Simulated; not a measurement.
# MoO3Bi, r2SCAN +U with spin-orbit coupling: a self-consistent calculation at fixed positions

Program: an electronic-structure code (development build), plane waves with its own PAW datasets. The cell is a known structure type with other elements put in, at an estimated volume. It was generated, and needn't be a real material.

## Input

Lengths are in Å, energies in eV and positions fractional. Keys for the starting density, mixing and convergence are left out.

```yaml
crystal:
  lattice:
    - [4.22339399, 0.0, 0.0]
    - [0.0, 4.22339399, 0.0]
    - [0.0, 0.0, 4.22339399]
  atoms:
    - { symbol: Mo, position: [0.0, 0.0, 0.0] }
    - { symbol: O, position: [0.5, 0.0, 0.0] }
    - { symbol: O, position: [0.0, 0.5, 0.0] }
    - { symbol: O, position: [0.0, 0.0, 0.5] }
    - { symbol: Bi, position: [0.5, 0.5, 0.5] }
kpoints:
  mp_grid: { grid: [4, 4, 4], shift: [0.0, 0.0, 0.0] }
magnetization:
  noncollinear: true
  spin_orbit: true
scf:
  occupations: { method: fermi_dirac, width: 0.0185 }
hamiltonian:
  pseudopotentials: { kind: paw_fr }
  xc: r2scan
  hubbard:
    projectors: all-electron-ortho-atomic
    sites: [{ species: Mo, l: d, u_eff: 1.84 }]
basis:
  ecutwfc: 500
```

## Result

- Free energy: -19040.6074 eV per cell, -3808.1215 eV per atom (its zero depends on the PAW datasets)
- Energy extrapolated to zero smearing: -19040.6024 eV per cell
- Valence electrons: 47
- k-points at the start of the run: 36 (the crystal's symmetry wasn't imposed)
- Spin: spinor wavefunctions, with every site's spin moment under 0.01 μB

Electrons near each atom are the smooth valence density's integral over a sphere (radii in Å: Mo 1.40, O 0.95, Bi 1.40). The spheres may overlap, only waves up to 11 Å⁻¹ are summed, and the values aren't ionic charges.

| Atom | Electrons |
|---|---|
| Mo 1 | 12.49 |
| O 2 | 5.61 |
| O 3 | 5.61 |
| O 4 | 5.61 |
| Bi 5 | 12.56 |

Eigenvalues of the Hubbard occupation matrices (spin and orbital together):

- Mo 1 4d: 0.31 0.31 0.31 0.31 0.41 0.41 0.52 0.52 0.57 0.57

Long-wave Fourier components of the smooth valence density, as its integral over the cell times exp(-iG·r), in electrons:

| h k l | d, Å | Re | Im |
|---|---|---|---|
| 0 0 1 | 4.223 | 4.68 | 0.00 |
| 0 1 0 | 4.223 | 4.68 | 0.00 |
| 1 0 0 | 4.223 | 4.63 | 0.00 |
| 0 1 1 | 2.986 | 10.8 | 0.00 |
| 0 1 -1 | 2.986 | 10.8 | 0.00 |
| 1 0 1 | 2.986 | 10.8 | 0.00 |
| 1 0 -1 | 2.986 | 10.8 | 0.00 |
| 1 1 0 | 2.986 | 10.8 | 0.00 |
| 1 -1 0 | 2.986 | 10.8 | 0.00 |
| 1 1 1 | 2.438 | -11.6 | 0.00 |
| 1 1 -1 | 2.438 | -11.6 | 0.00 |
| 1 -1 1 | 2.438 | -11.6 | 0.00 |
| 1 -1 -1 | 2.438 | -11.6 | 0.00 |
| 0 0 2 | 2.112 | 19.4 | 0.00 |

A later search on this cell and these settings reached a state 157 meV per atom lower, so the state above isn't the ground state.
